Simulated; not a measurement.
# SrF6P, r2SCAN: a self-consistent calculation at fixed positions

Program: an electronic-structure code (development build), plane waves with its own PAW datasets. The cell is a known structure type with other elements put in, then strained and with its atoms displaced. It was generated, and needn't be a real material.

## Input

Lengths are in Å, energies in eV and positions fractional. Keys for the starting density, mixing and convergence are left out.

```yaml
crystal:
  lattice:
    - [0.027407, 3.803025, 3.79537]
    - [3.88006, 0.006454, 3.816323]
    - [3.877314, 3.821232, 0.009199]
  atoms:
    - { symbol: Sr, position: [0.507388, 0.486671, 0.502234] }
    - { symbol: F, position: [0.794573, 0.199555, 0.212807] }
    - { symbol: F, position: [0.198005, 0.803217, 0.198419] }
    - { symbol: F, position: [0.197845, 0.794482, 0.803201] }
    - { symbol: F, position: [0.78998, 0.205381, 0.786358] }
    - { symbol: F, position: [0.197463, 0.2295, 0.781554] }
    - { symbol: F, position: [0.798893, 0.777018, 0.223196] }
    - { symbol: P, position: [0.98543, 0.995066, 0.012448] }
kpoints:
  mp_grid: { grid: [4, 4, 4], shift: [0.5, 0.5, 0.0] }
magnetization:
  spin_polarized: false
scf:
  occupations: { method: cold, width: 0.0203 }
  lower_state_search: "off"
hamiltonian:
  pseudopotentials: { kind: paw }
  xc: r2scan
basis:
  ecutwfc: 500
```

## Result

- Free energy: -9175.4298 eV per cell, -1146.9287 eV per atom (its zero depends on the PAW datasets)
- Energy extrapolated to zero smearing: -9175.4300 eV per cell
- Valence electrons: 57
- k-points at the start of the run: 32
- Spin: not polarised

Electrons near each atom are the smooth valence density's integral over a sphere (radii in Å: Sr 1.40, F 0.96, P 1.39). The spheres may overlap, only waves up to 11 Å⁻¹ are summed, and the values aren't ionic charges.

| Atom | Electrons |
|---|---|
| Sr 1 | 8.30 |
| F 2 | 6.94 |
| F 3 | 6.98 |
| F 4 | 6.92 |
| F 5 | 6.92 |
| F 6 | 6.87 |
| F 7 | 6.96 |
| P 8 | 12.00 |

Long-wave Fourier components of the smooth valence density, as its integral over the cell times exp(-iG·r), in electrons:

| h k l | d, Å | Re | Im |
|---|---|---|---|
| 1 1 1 | 4.433 | 6.17 | 0.01 |
| 0 1 0 | 4.423 | 5.39 | -0.57 |
| 0 0 1 | 4.419 | 5.23 | -0.09 |
| 1 0 0 | 4.391 | 7.24 | 0.73 |
| 0 1 1 | 3.865 | 22.0 | 0.46 |
| 1 0 1 | 3.809 | 21.7 | -1.55 |
| 1 1 0 | 3.801 | 21.1 | 1.21 |
| 1 1 2 | 2.722 | -2.01 | -0.84 |
| 1 2 1 | 2.721 | -2.47 | 1.18 |
| 1 -1 0 | 2.704 | -1.63 | -0.77 |
| 1 0 -1 | 2.699 | -2.08 | -0.93 |
| 0 1 -1 | 2.695 | -2.87 | 1.94 |
| 2 1 1 | 2.686 | -1.76 | -0.54 |
| 1 2 2 | 2.332 | -5.25 | 0.00 |

This state isn't known to be the ground state.
